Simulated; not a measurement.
# Rh10Dy2, PBE: a self-consistent calculation at fixed positions

Program: an electronic-structure code (development build), plane waves with its own PAW datasets. The cell matches entry 1524405 of the Crystallography Open Database, at 0.963 times its volume per atom.

## Input

Lengths are in Å, energies in eV and positions fractional. Keys for the starting density, mixing and convergence are left out.

```yaml
crystal:
  lattice:
    - [5.07881669, 0.0, 4.23958765]
    - [-2.53940834, 4.39837965, 0.0]
    - [5.07881669, 0.0, -4.23958765]
  atoms:
    - { symbol: Rh, position: [0.16665, 0.6667, 0.16665] }
    - { symbol: Rh, position: [0.66665, 0.6667, 0.66665] }
    - { symbol: Rh, position: [0.3333, 0.3333, 0.3333] }
    - { symbol: Rh, position: [0.8333, 0.3333, 0.8333] }
    - { symbol: Dy, position: [0.0, 0.0, 0.0] }
    - { symbol: Dy, position: [0.5, 0.0, 0.5] }
    - { symbol: Rh, position: [0.0, 0.0, 0.5] }
    - { symbol: Rh, position: [0.5, 0.0, 0.0] }
    - { symbol: Rh, position: [0.0, 0.5, 0.5] }
    - { symbol: Rh, position: [0.5, 0.5, 0.0] }
    - { symbol: Rh, position: [0.25, 0.5, 0.75] }
    - { symbol: Rh, position: [0.75, 0.5, 0.25] }
kpoints:
  mp_grid: { grid: [3, 4, 3], shift: [0.0, 0.0, 0.0] }
magnetization:
  spin_polarized: true
scf:
  occupations: { method: fermi_dirac }
hamiltonian:
  pseudopotentials: { kind: paw }
  xc: pbe
basis:
  ecutwfc: 420
```

## Result

- Free energy: -85242.2433 eV per cell, -7103.5203 eV per atom (its zero depends on the PAW datasets)
- Energy extrapolated to zero smearing: -85241.8894 eV per cell
- Valence electrons: 210
- k-points at the start of the run: 19 (the crystal's symmetry wasn't imposed)
- Spin: collinear

Electrons near each atom are the smooth valence density's integral over a sphere (radii in Å: Rh 1.40, Dy 1.40). The spheres may overlap, only waves up to 11 Å⁻¹ are summed, and the values aren't ionic charges. The spin moments are the program's own, from other spheres that don't overlap.

| Atom | Electrons | Spin moment, μB |
|---|---|---|
| Rh 1 | 16.55 | 0.13 |
| Rh 2 | 16.55 | 0.13 |
| Rh 3 | 16.55 | 0.13 |
| Rh 4 | 16.55 | 0.13 |
| Dy 5 | 17.83 | 4.80 |
| Dy 6 | 17.83 | 4.80 |
| Rh 7 | 16.62 | 0.01 |
| Rh 8 | 16.62 | 0.01 |
| Rh 9 | 16.62 | 0.03 |
| Rh 10 | 16.62 | 0.03 |
| Rh 11 | 16.63 | 0.03 |
| Rh 12 | 16.63 | 0.03 |

Long-wave Fourier components of the smooth valence density, as its integral over the cell times exp(-iG·r), in electrons:

| h k l | d, Å | Re | Im |
|---|---|---|---|
| 1 0 1 | 4.398 | -22.9 | -0.01 |
| 1 -1 1 | 4.398 | -22.9 | -0.01 |
| 0 1 0 | 4.398 | -22.9 | 0.00 |
| 1 0 -1 | 4.240 | 4.20 | 0.00 |
| 0 0 2 | 3.052 | 25.3 | -0.01 |
| 2 0 0 | 3.052 | 25.3 | -0.01 |
| 0 1 -2 | 3.052 | 25.3 | 0.01 |
| 2 -1 0 | 3.052 | 25.3 | -0.01 |
| 1 1 -1 | 3.052 | 25.3 | 0.00 |
| 1 -1 -1 | 3.052 | 25.3 | 0.00 |
| 2 -1 2 | 2.539 | 39.8 | 0.02 |
| 1 1 1 | 2.539 | 39.8 | 0.01 |
| 1 -2 1 | 2.539 | 39.8 | 0.01 |
| 2 0 2 | 2.199 | 49.4 | -0.01 |

This state isn't known to be the ground state. An open f shell has many self-consistent states, and a run often ends in a higher one.
